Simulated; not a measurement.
# Ca4Cu2O6, a composed functional: a self-consistent calculation at fixed positions

Program: an electronic-structure code (development build), plane waves with its own PAW datasets. The cell is strained, with displaced atoms. It was generated, and needn't be a real material.

## Input

Lengths are in Å, energies in eV and positions fractional. Keys for the starting density, mixing and convergence are left out.

```yaml
crystal:
  lattice:
    - [0.011586, -0.00873, 6.430126]
    - [-0.010752, -3.73862, 0.005062]
    - [6.060717, 1.888904, -1.599185]
  atoms:
    - { symbol: Ca, position: [0.304648, 0.112527, 0.311463] }
    - { symbol: Ca, position: [0.813041, 0.155625, 0.299909] }
    - { symbol: Ca, position: [0.179634, 0.833415, 0.703659] }
    - { symbol: Ca, position: [0.684491, 0.864747, 0.693954] }
    - { symbol: Cu, position: [0.001446, 0.498951, 0.991058] }
    - { symbol: Cu, position: [0.478199, 0.50996, 0.990694] }
    - { symbol: O, position: [0.431098, 0.333074, 0.683988] }
    - { symbol: O, position: [0.905046, 0.35089, 0.683593] }
    - { symbol: O, position: [0.087154, 0.629099, 0.303677] }
    - { symbol: O, position: [0.562863, 0.659632, 0.324486] }
    - { symbol: O, position: [0.005045, 0.994664, 0.998406] }
    - { symbol: O, position: [0.503061, 0.034966, 0.9806] }
  symmetry: { detect: false, time_reversal: true }
kpoints:
  mp_grid: { grid: [3, 5, 3], shift: [0.5, 0.5, 0.0] }
magnetization:
  spin_polarized: true
scf:
  occupations: { method: gaussian, width: 0.0179 }
  lower_state_search: "off"
hamiltonian:
  pseudopotentials: { kind: paw }
  xc:
    exchange: { pbe: { weight: 1.0, kappa: 0.517, mu: 0.1514 } }
    correlation: { pbesol: 1.0 }
basis:
  ecutwfc: 420
```

## Result

- Free energy: -23780.3350 eV per cell, -1981.6946 eV per atom (its zero depends on the PAW datasets)
- Energy extrapolated to zero smearing: -23780.3345 eV per cell
- Valence electrons: 114
- k-points at the start of the run: 23
- Spin: collinear
- Total spin moment of the cell: about 0.1 μB

Electrons near each atom are the smooth valence density's integral over a sphere (radii in Å: Ca 1.40, Cu 1.40, O 0.95). The spheres may overlap, only waves up to 11 Å⁻¹ are summed, and the values aren't ionic charges. The spin moments are the program's own, from other spheres that don't overlap.

| Atom | Electrons | Spin moment, μB |
|---|---|---|
| Ca 1 | 8.74 | 0.00 |
| Ca 2 | 8.62 | 0.00 |
| Ca 3 | 8.66 | 0.00 |
| Ca 4 | 8.78 | 0.00 |
| Cu 5 | 19.70 | -0.08 |
| Cu 6 | 19.57 | 0.09 |
| O 7 | 5.67 | 0.02 |
| O 8 | 5.68 | -0.01 |
| O 9 | 5.67 | -0.01 |
| O 10 | 5.64 | 0.02 |
| O 11 | 5.72 | -0.03 |
| O 12 | 5.73 | 0.03 |

Long-wave Fourier components of the smooth valence density, as its integral over the cell times exp(-iG·r), in electrons:

| h k l | d, Å | Re | Im |
|---|---|---|---|
| 1 0 0 | 6.221 | -0.11 | -2.66 |
| 0 0 1 | 6.058 | 26.3 | 2.88 |
| 1 0 -1 | 5.022 | 2.69 | -1.67 |
| 1 0 1 | 3.877 | -0.06 | -3.65 |
| 0 1 -1 | 3.578 | -17.9 | 1.53 |
| 0 1 0 | 3.567 | -16.6 | 0.36 |
| 1 1 -1 | 3.209 | 3.29 | 3.58 |
| 1 -1 0 | 3.197 | -3.49 | 2.20 |
| 2 0 0 | 3.110 | 31.8 | 2.71 |
| 2 0 -1 | 3.105 | 37.7 | 0.55 |
| 1 0 -2 | 3.043 | -2.77 | -0.21 |
| 0 0 2 | 3.029 | 7.47 | 4.79 |
| 1 -1 1 | 3.005 | 1.49 | 1.76 |
| 1 1 0 | 3.001 | 1.01 | 1.70 |

This state isn't known to be the ground state.
